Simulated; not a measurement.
# Na4Bi4, a composed functional: a self-consistent calculation at fixed positions

Program: an electronic-structure code (development build), plane waves with its own PAW datasets. The cell is a known structure type with other elements put in, at an estimated volume. It was generated, and needn't be a real material.

## Input

Lengths are in Å, energies in eV and positions fractional. Keys for the starting density, mixing and convergence are left out.

```yaml
crystal:
  lattice:
    - [6.659905, 0.0, 0.0]
    - [7.5e-05, 6.676667, 0.0]
    - [-0.000875, -0.001674, 6.857395]
  atoms:
    - { symbol: Na, position: [0.25296, 0.25017, 0.25282] }
    - { symbol: Na, position: [0.74702, 0.75017, 0.24717] }
    - { symbol: Na, position: [0.24701, 0.74982, 0.75281] }
    - { symbol: Na, position: [0.75296, 0.24982, 0.7472] }
    - { symbol: Bi, position: [0.50038, 0.49769, 0.99825] }
    - { symbol: Bi, position: [0.49965, 0.99769, 0.50174] }
    - { symbol: Bi, position: [0.99964, 0.50233, 0.49826] }
    - { symbol: Bi, position: [0.00039, 0.00233, 0.00175] }
kpoints:
  mp_grid: { grid: [3, 3, 3], shift: [0.5, 0.5, 0.5] }
magnetization:
  spin_polarized: false
scf:
  occupations: { method: gaussian, width: 0.1295 }
  lower_state_search: "off"
hamiltonian:
  pseudopotentials: { kind: paw }
  xc:
    exchange: { pbe: { weight: 1.0, kappa: 1.005, mu: 0.1135 } }
    correlation: lyp
basis:
  ecutwfc: 420
```

## Result

- Free energy: -54663.5670 eV per cell, -6832.9459 eV per atom (its zero depends on the PAW datasets)
- Energy extrapolated to zero smearing: -54663.5182 eV per cell
- Valence electrons: 96
- k-points at the start of the run: 14
- Spin: not polarised

Electrons near each atom are the smooth valence density's integral over a sphere (radii in Å: Na 1.40, Bi 1.40). The spheres may overlap, only waves up to 11 Å⁻¹ are summed, and the values aren't ionic charges.

| Atom | Electrons |
|---|---|
| Na 1 | 8.42 |
| Na 2 | 8.42 |
| Na 3 | 8.42 |
| Na 4 | 8.42 |
| Bi 5 | 12.81 |
| Bi 6 | 12.81 |
| Bi 7 | 12.81 |
| Bi 8 | 12.81 |

Long-wave Fourier components of the smooth valence density, as its integral over the cell times exp(-iG·r), in electrons:

| h k l | d, Å | Re | Im |
|---|---|---|---|
| 0 1 -1 | 4.784 | 0.00 | -0.12 |
| 0 1 1 | 4.783 | 0.00 | -0.12 |
| 1 0 -1 | 4.778 | 0.00 | -0.07 |
| 1 0 1 | 4.777 | 0.00 | 0.07 |
| 1 1 0 | 4.715 | 0.00 | -0.07 |
| 1 -1 0 | 4.715 | 0.00 | -0.07 |
| 1 1 -1 | 3.886 | 39.7 | -29.0 |
| 1 -1 1 | 3.885 | 39.7 | -28.9 |
| 1 -1 -1 | 3.885 | 39.7 | 28.9 |
| 1 1 1 | 3.885 | 39.7 | 28.9 |
| 0 0 2 | 3.429 | 7.89 | 0.00 |
| 0 2 0 | 3.338 | 7.27 | -0.01 |
| 2 0 0 | 3.330 | 7.25 | -0.01 |
| 0 1 -2 | 3.050 | 0.00 | 0.69 |

This state isn't known to be the ground state.
